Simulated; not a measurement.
# Sn2Mn6C2, r2SCAN: a self-consistent calculation at fixed positions

Program: an electronic-structure code (development build), plane waves with its own PAW datasets. The cell is a known structure type with other elements put in, at an estimated volume. It was generated, and needn't be a real material.

## Input

Lengths are in Å, energies in eV and positions fractional. Keys for the starting density, mixing and convergence are left out.

```yaml
crystal:
  lattice:
    - [0.0, 5.684784, 0.0]
    - [5.684784, 0.0, 0.0]
    - [2.842392, 2.842392, -4.262531]
  atoms:
    - { symbol: Sn, position: [0.75, 0.25, 0.5] }
    - { symbol: Sn, position: [0.25, 0.75, 0.5] }
    - { symbol: Mn, position: [0.7, 0.2, 0.0] }
    - { symbol: Mn, position: [0.2, 0.3, 0.0] }
    - { symbol: Mn, position: [0.3, 0.8, 0.0] }
    - { symbol: Mn, position: [0.8, 0.7, 0.0] }
    - { symbol: C, position: [0.0, 0.0, 0.0] }
    - { symbol: C, position: [0.5, 0.5, 0.0] }
    - { symbol: Mn, position: [0.25, 0.25, 0.5] }
    - { symbol: Mn, position: [0.75, 0.75, 0.5] }
kpoints:
  mp_grid: { grid: [4, 4, 4], shift: [0.0, 0.0, 0.0] }
magnetization:
  spin_polarized: false
scf:
  occupations: { method: gaussian, width: 0.0165 }
  lower_state_search: "off"
hamiltonian:
  pseudopotentials: { kind: paw }
  xc: r2scan
basis:
  ecutwfc: 500
```

## Result

- Free energy: -35997.5637 eV per cell, -3599.7564 eV per atom (its zero depends on the PAW datasets)
- Energy extrapolated to zero smearing: -35997.5621 eV per cell
- Valence electrons: 126
- k-points at the start of the run: 13
- Spin: not polarised

Electrons near each atom are the smooth valence density's integral over a sphere (radii in Å: Sn 1.40, Mn 1.40, C 1.06). The spheres may overlap, only waves up to 11 Å⁻¹ are summed, and the values aren't ionic charges.

| Atom | Electrons |
|---|---|
| Sn 1 | 12.39 |
| Sn 2 | 12.39 |
| Mn 3 | 14.70 |
| Mn 4 | 14.70 |
| Mn 5 | 14.70 |
| Mn 6 | 14.70 |
| C 7 | 3.87 |
| C 8 | 3.87 |
| Mn 9 | 14.53 |
| Mn 10 | 14.53 |

Long-wave Fourier components of the smooth valence density, as the integral over the cell of the density times exp(-iG·r), in electrons:

| h k l | d, Å | Re | Im |
|---|---|---|---|
| 0 0 1 | 4.263 | 9.97 | 0.00 |
| 1 1 1 | 4.020 | 5.27 | 0.00 |
| 1 -1 0 | 4.020 | 5.27 | 0.00 |
| 1 1 0 | 2.925 | -3.95 | 0.00 |
| 1 -1 1 | 2.925 | -3.95 | 0.00 |
| 1 -1 -1 | 2.925 | -3.95 | 0.00 |
| 1 1 2 | 2.925 | -3.95 | 0.00 |
| 0 2 1 | 2.842 | 7.47 | 0.00 |
| 2 0 1 | 2.842 | 7.47 | 0.00 |
| 1 2 1 | 2.436 | 20.1 | 0.00 |
| 1 2 2 | 2.436 | 20.1 | 0.00 |
| 1 -2 0 | 2.436 | -20.1 | 0.00 |
| 1 -2 -1 | 2.436 | -20.1 | 0.00 |
| 2 1 1 | 2.436 | -20.1 | 0.00 |

This state isn't known to be the ground state. Spin polarisation was switched off, and a magnetic state may lie much lower.
